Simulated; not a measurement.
# Ba2Co2S4, r2SCAN: a self-consistent calculation at fixed positions

Program: an electronic-structure code (development build), plane waves with its own PAW datasets. The cell is strained, with displaced atoms. It was generated, and needn't be a real material.

## Input

Lengths are in Å, energies in eV and positions fractional. Keys for the starting density, mixing and convergence are left out.

```yaml
crystal:
  lattice:
    - [3.290986, 3.502378, -0.009878]
    - [3.137393, -3.349999, 0.073034]
    - [-0.087661, 0.114173, -8.691629]
  atoms:
    - { symbol: Ba, position: [0.250548, 0.757139, 0.824789] }
    - { symbol: Ba, position: [0.766778, 0.233674, 0.195669] }
    - { symbol: Co, position: [0.227603, 0.729947, 0.432957] }
    - { symbol: Co, position: [0.783446, 0.245081, 0.592091] }
    - { symbol: S, position: [0.269262, 0.727028, 0.149923] }
    - { symbol: S, position: [0.749015, 0.243298, 0.879747] }
    - { symbol: S, position: [0.724051, 0.759023, 0.523596] }
    - { symbol: S, position: [0.250815, 0.278578, 0.492681] }
kpoints:
  mp_grid: { grid: [4, 4, 2], shift: [0.5, 0.5, 0.0] }
magnetization:
  spin_polarized: true
scf:
  occupations: { method: fermi_dirac }
hamiltonian:
  pseudopotentials: { kind: paw }
  xc: r2scan
basis:
  ecutwfc: 500
```

## Result

- Free energy: -25825.3808 eV per cell, -3228.1726 eV per atom (its zero depends on the PAW datasets)
- Energy extrapolated to zero smearing: -25825.3509 eV per cell
- Valence electrons: 78
- k-points at the start of the run: 16
- Spin: collinear
- Total spin moment of the cell: about 0.1 μB

Electrons near each atom are the smooth valence density's integral over a sphere (radii in Å: Ba 1.40, Co 1.39, S 1.32). The spheres may overlap, only waves up to 11 Å⁻¹ are summed, and the values aren't ionic charges. The spin moments are the program's own, from other spheres that don't overlap.

| Atom | Electrons | Spin moment, μB |
|---|---|---|
| Ba 1 | 7.35 | -0.01 |
| Ba 2 | 7.36 | 0.01 |
| Co 3 | 16.38 | -2.21 |
| Co 4 | 16.27 | 2.31 |
| S 5 | 5.36 | -0.07 |
| S 6 | 5.37 | 0.06 |
| S 7 | 5.45 | 0.01 |
| S 8 | 5.50 | 0.00 |

Long-wave Fourier components of the smooth valence density, as the integral over the cell of the density times exp(-iG·r), in electrons:

| h k l | d, Å | Re | Im |
|---|---|---|---|
| 0 0 1 | 8.688 | -25.2 | 1.66 |
| 1 0 0 | 4.796 | 4.48 | -0.23 |
| 0 1 0 | 4.579 | -1.49 | -0.06 |
| 0 0 2 | 4.344 | 14.7 | -2.09 |
| 1 0 1 | 4.204 | -14.2 | 1.78 |
| 1 0 -1 | 4.194 | 6.58 | 0.71 |
| 0 1 -1 | 4.105 | -7.15 | -2.24 |
| 0 1 1 | 3.998 | 10.8 | 0.35 |
| 1 -1 0 | 3.422 | -34.6 | 6.01 |
| 1 0 2 | 3.224 | 23.5 | -4.09 |
| 1 0 -2 | 3.216 | -20.2 | -2.29 |
| 1 -1 1 | 3.213 | 9.12 | -3.79 |
| 1 1 0 | 3.211 | 32.9 | 1.37 |
| 0 1 -2 | 3.203 | 18.3 | 4.07 |

This state isn't known to be the ground state.
